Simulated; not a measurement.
# Bi2Se2Te, r2SCAN: a self-consistent calculation at fixed positions

Program: an electronic-structure code (development build), plane waves with its own PAW datasets. The cell matches entry 9004849 of the Crystallography Open Database, at 1.045 times its volume per atom.

## Input

Lengths are in Å, energies in eV and positions fractional. Keys for the starting density, mixing and convergence are left out.

```yaml
crystal:
  lattice:
    - [4.244353, 0.0, 0.0]
    - [-2.122177, 3.675724, 0.0]
    - [-2.122177, 1.225241, 9.854784]
  atoms:
    - { symbol: Bi, position: [0.39806, 0.60194, 0.19418] }
    - { symbol: Bi, position: [0.60194, 0.39806, 0.80582] }
    - { symbol: Se, position: [0.2116, 0.7884, 0.6348] }
    - { symbol: Se, position: [0.7884, 0.2116, 0.3652] }
    - { symbol: Te, position: [0.0, 0.0, 0.0] }
kpoints:
  mp_grid: { grid: [5, 5, 2], shift: [0.5, 0.5, 0.5] }
magnetization:
  spin_polarized: false
scf:
  occupations: { method: fermi_dirac, width: 0.1026 }
  lower_state_search: "off"
hamiltonian:
  pseudopotentials: { kind: paw }
  xc: r2scan
basis:
  ecutwfc: 500
```

## Result

- Free energy: -42774.5097 eV per cell, -8554.9019 eV per atom (its zero depends on the PAW datasets)
- Energy extrapolated to zero smearing: -42774.5092 eV per cell
- Valence electrons: 78
- k-points at the start of the run: 15
- Spin: not polarised

Electrons near each atom are the smooth valence density's integral over a sphere (radii in Å: Bi 1.40, Se 1.40, Te 1.40). The spheres may overlap, only waves up to 11 Å⁻¹ are summed, and the values aren't ionic charges.

| Atom | Electrons |
|---|---|
| Bi 1 | 12.64 |
| Bi 2 | 12.64 |
| Se 3 | 14.85 |
| Se 4 | 14.85 |
| Te 5 | 14.21 |

Long-wave Fourier components of the smooth valence density, as its integral over the cell times exp(-iG·r), in electrons:

| h k l | d, Å | Re | Im |
|---|---|---|---|
| 0 0 1 | 9.855 | 4.23 | 0.00 |
| 0 0 2 | 4.927 | -7.87 | 0.00 |
| 0 1 0 | 3.648 | 1.70 | 0.00 |
| 1 0 0 | 3.648 | 1.70 | 0.00 |
| 1 -1 -1 | 3.648 | 1.70 | 0.00 |
| 0 1 1 | 3.567 | -5.32 | 0.00 |
| 1 0 -1 | 3.567 | -5.32 | 0.00 |
| 1 -1 0 | 3.567 | -5.32 | 0.00 |
| 0 1 -1 | 3.291 | 8.92 | 0.00 |
| 1 0 1 | 3.291 | 8.92 | 0.00 |
| 1 -1 -2 | 3.291 | 8.92 | 0.00 |
| 0 0 3 | 3.285 | 14.3 | 0.00 |
| 0 1 2 | 3.122 | 46.8 | 0.00 |
| 1 0 -2 | 3.122 | 46.8 | 0.00 |

This state isn't known to be the ground state.
